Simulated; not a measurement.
# Ga4Sb4, r2SCAN: a self-consistent calculation at fixed positions

Program: an electronic-structure code (development build), plane waves with its own PAW datasets. The cell is disordered. It was generated, and needn't be a real material.

## Input

Lengths are in Å, energies in eV and positions fractional. Keys for the starting density, mixing and convergence are left out.

```yaml
crystal:
  lattice:
    - [6.287212, 0.496072, 0.428929]
    - [-0.471784, 5.589336, 1.558302]
    - [-1.368986, 0.5123, 6.653573]
  atoms:
    - { symbol: Ga, position: [0.837529, 0.851203, 0.326203] }
    - { symbol: Ga, position: [0.830417, 0.302142, 0.49941] }
    - { symbol: Ga, position: [0.416067, 0.632001, 0.142795] }
    - { symbol: Ga, position: [0.449561, 0.990923, 0.504934] }
    - { symbol: Sb, position: [0.185886, 0.137043, 0.057066] }
    - { symbol: Sb, position: [0.696945, 0.345864, 0.956134] }
    - { symbol: Sb, position: [0.288816, 0.463306, 0.593035] }
    - { symbol: Sb, position: [0.018441, 0.779849, 0.793288] }
kpoints:
  mp_grid: { grid: [3, 4, 3], shift: [0.0, 0.0, 0.5] }
magnetization:
  spin_polarized: false
scf:
  occupations: { method: fermi_dirac }
  lower_state_search: "off"
hamiltonian:
  pseudopotentials: { kind: paw }
  xc: r2scan
basis:
  ecutwfc: 500
```

## Result

- Free energy: -41154.8323 eV per cell, -5144.3540 eV per atom (its zero depends on the PAW datasets)
- Energy extrapolated to zero smearing: -41154.7540 eV per cell
- Valence electrons: 112
- k-points at the start of the run: 19
- Spin: not polarised

Electrons near each atom are the smooth valence density's integral over a sphere (radii in Å: Ga 1.40, Sb 1.40). The spheres may overlap, only waves up to 11 Å⁻¹ are summed, and the values aren't ionic charges.

| Atom | Electrons |
|---|---|
| Ga 1 | 11.65 |
| Ga 2 | 11.63 |
| Ga 3 | 11.65 |
| Ga 4 | 11.63 |
| Sb 5 | 12.94 |
| Sb 6 | 12.92 |
| Sb 7 | 12.96 |
| Sb 8 | 12.93 |

Long-wave Fourier components of the smooth valence density, as its integral over the cell times exp(-iG·r), in electrons:

| h k l | d, Å | Re | Im |
|---|---|---|---|
| 0 0 1 | 6.318 | -4.20 | -0.60 |
| 1 0 0 | 6.258 | 1.11 | -3.06 |
| 0 1 0 | 5.443 | -1.96 | -2.87 |
| 0 1 1 | 5.117 | -0.15 | -10.4 |
| 1 0 -1 | 4.797 | -2.21 | -13.2 |
| 1 1 0 | 4.239 | 12.7 | 3.80 |
| 1 0 1 | 4.162 | 7.14 | 4.31 |
| 1 -1 -1 | 4.075 | 1.26 | -2.73 |
| 1 -1 0 | 3.986 | 1.95 | -2.97 |
| 1 1 1 | 3.857 | 4.57 | -9.67 |
| 0 1 -1 | 3.548 | -8.14 | 6.18 |
| 0 1 2 | 3.284 | -7.26 | -22.5 |
| 1 1 -1 | 3.259 | 25.7 | -13.7 |
| 0 0 2 | 3.159 | 21.7 | -6.92 |

This state isn't known to be the ground state.
